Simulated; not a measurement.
# P4Cu4Hf4, r2SCAN: a self-consistent calculation at fixed positions

Program: an electronic-structure code (development build), plane waves with its own PAW datasets. The cell is strained, with displaced atoms. It was generated, and needn't be a real material.

## Input

Lengths are in Å, energies in eV and positions fractional. Keys for the starting density, mixing and convergence are left out.

```yaml
crystal:
  lattice:
    - [3.864061, 6.497771, 0.097937]
    - [-3.780014, 6.449247, 0.077037]
    - [0.016944, 0.081902, 6.238637]
  atoms:
    - { symbol: P, position: [0.163624, 0.165888, 0.227398] }
    - { symbol: P, position: [0.16243, 0.676578, 0.228043] }
    - { symbol: P, position: [0.685564, 0.156367, 0.219586] }
    - { symbol: P, position: [0.665352, 0.668917, 0.225636] }
    - { symbol: Cu, position: [0.167803, 0.1636, 0.628224] }
    - { symbol: Cu, position: [0.165197, 0.663, 0.627289] }
    - { symbol: Cu, position: [0.666694, 0.167693, 0.634221] }
    - { symbol: Cu, position: [0.673117, 0.661568, 0.625124] }
    - { symbol: Hf, position: [0.989208, 0.999635, 0.000736] }
    - { symbol: Hf, position: [0.007581, 0.503287, 0.000771] }
    - { symbol: Hf, position: [0.50949, 0.997047, 0.988635] }
    - { symbol: Hf, position: [0.496981, 0.503583, 0.008449] }
kpoints:
  mp_grid: { grid: [3, 3, 3], shift: [0.5, 0.5, 0.0] }
magnetization:
  spin_polarized: false
scf:
  occupations: { method: fermi_dirac, width: 0.0657 }
  lower_state_search: "off"
hamiltonian:
  pseudopotentials: { kind: paw }
  xc: r2scan
basis:
  ecutwfc: 500
```

## Result

- Free energy: -92491.8314 eV per cell, -7707.6526 eV per atom (its zero depends on the PAW datasets)
- Energy extrapolated to zero smearing: -92491.8163 eV per cell
- Valence electrons: 200
- k-points at the start of the run: 14
- Spin: not polarised

Electrons near each atom are the smooth valence density's integral over a sphere (radii in Å: P 1.39, Cu 1.40, Hf 1.40). The spheres may overlap, only waves up to 11 Å⁻¹ are summed, and the values aren't ionic charges.

| Atom | Electrons |
|---|---|
| P 1 | 4.53 |
| P 2 | 4.65 |
| P 3 | 4.68 |
| P 4 | 4.60 |
| Cu 5 | 18.14 |
| Cu 6 | 18.16 |
| Cu 7 | 18.14 |
| Cu 8 | 18.14 |
| Hf 9 | 23.87 |
| Hf 10 | 23.76 |
| Hf 11 | 23.72 |
| Hf 12 | 23.76 |

Long-wave Fourier components of the smooth valence density, as its integral over the cell times exp(-iG·r), in electrons:

| h k l | d, Å | Re | Im |
|---|---|---|---|
| 1 0 0 | 6.619 | 1.23 | 2.10 |
| 0 1 0 | 6.545 | -0.10 | 1.42 |
| 1 1 0 | 6.471 | 0.06 | 4.09 |
| 0 0 1 | 6.237 | 46.2 | 35.5 |
| 1 0 1 | 4.581 | -0.91 | 0.80 |
| 1 1 1 | 4.552 | -0.18 | 1.37 |
| 0 1 1 | 4.536 | 2.08 | 3.03 |
| 1 0 -1 | 4.499 | -0.12 | 2.31 |
| 0 1 -1 | 4.495 | -0.18 | -1.29 |
| 1 1 -1 | 4.432 | 1.63 | 7.02 |
| 1 -1 0 | 3.822 | 0.02 | 3.15 |
| 2 1 0 | 3.778 | -0.12 | 2.99 |
| 1 2 0 | 3.737 | -0.04 | -0.41 |
| 2 0 0 | 3.309 | 36.9 | -60.3 |

This state isn't known to be the ground state.
